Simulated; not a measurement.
# N2SbTh2, PBE: a self-consistent calculation at fixed positions

Program: an electronic-structure code (development build), plane waves with its own PAW datasets. The cell is strained, with displaced atoms. It was generated, and needn't be a real material.

## Input

Lengths are in Å, energies in eV and positions fractional. Keys for the starting density, mixing and convergence are left out.

```yaml
crystal:
  lattice:
    - [0.086637, 4.088401, 0.07955]
    - [3.924072, 0.086637, 0.00652]
    - [1.994429, 1.954216, -6.716673]
  atoms:
    - { symbol: "N", position: [0.335367, 0.779383, 0.473121] }
    - { symbol: "N", position: [0.784727, 0.206315, 0.496767] }
    - { symbol: Sb, position: [0.048642, 0.001399, 0.978075] }
    - { symbol: Th, position: [0.341142, 0.334454, 0.296459] }
    - { symbol: Th, position: [0.696767, 0.672761, 0.662596] }
kpoints:
  mp_grid: { grid: [5, 5, 3], shift: [0.0, 0.0, 0.0] }
magnetization:
  spin_polarized: false
scf:
  occupations: { method: fermi_dirac }
  lower_state_search: "off"
hamiltonian:
  pseudopotentials: { kind: paw }
  xc: pbe
basis:
  ecutwfc: 420
```

## Result

- Free energy: -33726.5869 eV per cell, -6745.3174 eV per atom (its zero depends on the PAW datasets)
- Energy extrapolated to zero smearing: -33726.5556 eV per cell
- Valence electrons: 49
- k-points at the start of the run: 38
- Spin: not polarised

Electrons near each atom are the smooth valence density's integral over a sphere (radii in Å: N 1.02, Sb 1.40, Th 1.40). The spheres may overlap, only waves up to 11 Å⁻¹ are summed, and the values aren't ionic charges.

| Atom | Electrons |
|---|---|
| N 1 | 5.01 |
| N 2 | 5.03 |
| Sb 3 | 13.12 |
| Th 4 | 8.71 |
| Th 5 | 8.85 |

Long-wave Fourier components of the smooth valence density, as its integral over the cell times exp(-iG·r), in electrons:

| h k l | d, Å | Re | Im |
|---|---|---|---|
| 0 0 1 | 6.756 | -3.87 | -0.03 |
| 1 0 0 | 3.952 | 3.92 | -2.15 |
| 1 0 1 | 3.867 | 3.74 | -2.09 |
| 0 1 0 | 3.768 | 6.98 | 0.14 |
| 0 1 1 | 3.764 | 2.48 | 0.45 |
| 0 0 2 | 3.378 | 10.7 | 2.44 |
| 1 0 -1 | 3.086 | 17.7 | -6.69 |
| 1 0 2 | 2.968 | 16.0 | 0.73 |
| 0 1 -1 | 2.960 | 14.0 | -2.29 |
| 0 1 2 | 2.954 | 16.2 | 4.13 |
| 1 1 1 | 2.891 | 9.18 | -0.06 |
| 1 -1 0 | 2.769 | 8.40 | -0.32 |
| 1 1 0 | 2.687 | 9.75 | -3.95 |
| 1 1 2 | 2.631 | 12.5 | -1.32 |

This state isn't known to be the ground state.
